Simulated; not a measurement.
# Pd2CeGa3, PBE: a self-consistent calculation at fixed positions

Program: an electronic-structure code (development build), plane waves with its own PAW datasets. The cell is strained, with displaced atoms. It was generated, and needn't be a real material.

## Input

Lengths are in Å, energies in eV and positions fractional. Keys for the starting density, mixing and convergence are left out.

```yaml
crystal:
  lattice:
    - [5.480294, 0.114993, -0.018983]
    - [-2.64056, 4.684044, -0.006117]
    - [-0.014963, -0.014206, 4.389065]
  atoms:
    - { symbol: Pd, position: [0.440941, 0.687948, 0.006862] }
    - { symbol: Pd, position: [0.662447, 0.381261, 0.039424] }
    - { symbol: Ce, position: [0.974513, 0.997975, 0.953694] }
    - { symbol: Ga, position: [0.465485, 0.035154, 0.526742] }
    - { symbol: Ga, position: [0.474199, 0.46214, 0.604172] }
    - { symbol: Ga, position: [0.949905, 0.45972, 0.509044] }
kpoints:
  mp_grid: { grid: [4, 4, 4], shift: [0.5, 0.5, 0.0] }
magnetization:
  spin_polarized: false
scf:
  occupations: { method: fermi_dirac }
  lower_state_search: "off"
hamiltonian:
  pseudopotentials: { kind: paw }
  xc: pbe
basis:
  ecutwfc: 420
```

## Result

- Free energy: -31871.9798 eV per cell, -5311.9966 eV per atom (its zero depends on the PAW datasets)
- Energy extrapolated to zero smearing: -31871.8661 eV per cell
- Valence electrons: 87
- k-points at the start of the run: 32
- Spin: not polarised

Electrons near each atom are the smooth valence density's integral over a sphere (radii in Å: Pd 1.40, Ce 1.40, Ga 1.40). The spheres may overlap, only waves up to 11 Å⁻¹ are summed, and the values aren't ionic charges.

| Atom | Electrons |
|---|---|
| Pd 1 | 17.59 |
| Pd 2 | 17.59 |
| Ce 3 | 9.38 |
| Ga 4 | 12.16 |
| Ga 5 | 12.68 |
| Ga 6 | 12.08 |

Long-wave Fourier components of the smooth valence density, as its integral over the cell times exp(-iG·r), in electrons:

| h k l | d, Å | Re | Im |
|---|---|---|---|
| 1 0 0 | 4.830 | -25.3 | 7.93 |
| 0 1 0 | 4.738 | -19.5 | -3.97 |
| 1 -1 0 | 4.658 | -4.87 | -4.72 |
| 0 0 1 | 4.389 | 5.91 | 6.91 |
| 1 0 -1 | 3.263 | -8.71 | 10.1 |
| 1 0 1 | 3.234 | -2.09 | 3.68 |
| 0 1 -1 | 3.230 | -1.53 | 10.2 |
| 0 1 1 | 3.210 | -1.01 | 8.84 |
| 1 -1 -1 | 3.198 | 14.6 | 0.61 |
| 1 -1 1 | 3.190 | 11.5 | 12.1 |
| 1 1 0 | 2.787 | 13.8 | -11.5 |
| 2 -1 0 | 2.738 | 7.54 | -3.91 |
| 1 -2 0 | 2.688 | 15.4 | -1.71 |
| 2 0 0 | 2.415 | 26.5 | 9.37 |

This state isn't known to be the ground state.
